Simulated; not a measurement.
# Bi2PrBrO4, PBE: a self-consistent calculation at fixed positions

Program: an electronic-structure code (development build), plane waves with its own PAW datasets. The cell is strained, with displaced atoms. It was generated, and needn't be a real material.

## Input

Lengths are in Å, energies in eV and positions fractional. Keys for the starting density, mixing and convergence are left out.

```yaml
crystal:
  lattice:
    - [4.031642, -0.060503, -0.034897]
    - [-0.060503, 4.086299, -0.060948]
    - [-0.081812, -0.142885, 9.248217]
  atoms:
    - { symbol: Bi, position: [0.442952, 0.467799, 0.724772] }
    - { symbol: Bi, position: [0.521031, 0.459881, 0.270485] }
    - { symbol: Pr, position: [0.95065, 0.002939, 9.9e-05] }
    - { symbol: Br, position: [0.950307, 0.959076, 0.503407] }
    - { symbol: O, position: [0.460929, 0.043044, 0.861977] }
    - { symbol: O, position: [0.952209, 0.399524, 0.81835] }
    - { symbol: O, position: [0.497633, 0.99235, 0.171182] }
    - { symbol: O, position: [0.015808, 0.525669, 0.168462] }
kpoints:
  mp_grid: { grid: [5, 5, 2], shift: [0.0, 0.0, 0.0] }
magnetization:
  spin_polarized: true
scf:
  occupations: { method: fermi_dirac }
hamiltonian:
  pseudopotentials: { kind: paw }
  xc: pbe
basis:
  ecutwfc: 420
```

## Result

- Free energy: -36784.9099 eV per cell, -4598.1137 eV per atom (its zero depends on the PAW datasets)
- Energy extrapolated to zero smearing: -36784.8108 eV per cell
- Valence electrons: 74
- k-points at the start of the run: 26
- Spin: collinear
- Total spin moment of the cell: about 1.9 μB

Electrons near each atom are the smooth valence density's integral over a sphere (radii in Å: Bi 1.40, Pr 1.40, Br 1.40, O 0.95). The spheres may overlap, only waves up to 11 Å⁻¹ are summed, and the values aren't ionic charges. The spin moments are the program's own, from other spheres that don't overlap.

| Atom | Electrons | Spin moment, μB |
|---|---|---|
| Bi 1 | 12.68 | 0.00 |
| Bi 2 | 12.75 | 0.00 |
| Pr 3 | 10.40 | 1.82 |
| Br 4 | 6.05 | 0.00 |
| O 5 | 5.66 | -0.02 |
| O 6 | 5.67 | -0.01 |
| O 7 | 5.67 | -0.01 |
| O 8 | 5.64 | -0.01 |

Long-wave Fourier components of the smooth valence density, as its integral over the cell times exp(-iG·r), in electrons:

| h k l | d, Å | Re | Im |
|---|---|---|---|
| 0 0 1 | 9.244 | 13.1 | -0.42 |
| 0 0 2 | 4.622 | -17.5 | -0.56 |
| 0 1 0 | 4.083 | -6.54 | -6.94 |
| 1 0 0 | 4.030 | -7.74 | 1.22 |
| 0 1 -1 | 3.778 | 3.45 | -2.12 |
| 1 0 -1 | 3.719 | 1.19 | -0.47 |
| 0 1 1 | 3.693 | 11.7 | -2.28 |
| 1 0 1 | 3.670 | 8.19 | 2.24 |
| 0 1 -2 | 3.108 | 21.4 | 3.66 |
| 0 0 3 | 3.081 | -7.94 | 2.13 |
| 1 0 -2 | 3.065 | 22.6 | 4.87 |
| 0 1 2 | 3.015 | 28.8 | 7.30 |
| 1 0 2 | 3.010 | 19.2 | 2.82 |
| 1 -1 0 | 2.913 | 5.36 | -0.60 |

This state isn't known to be the ground state. An open f shell has many self-consistent states, and a run often ends in a higher one.
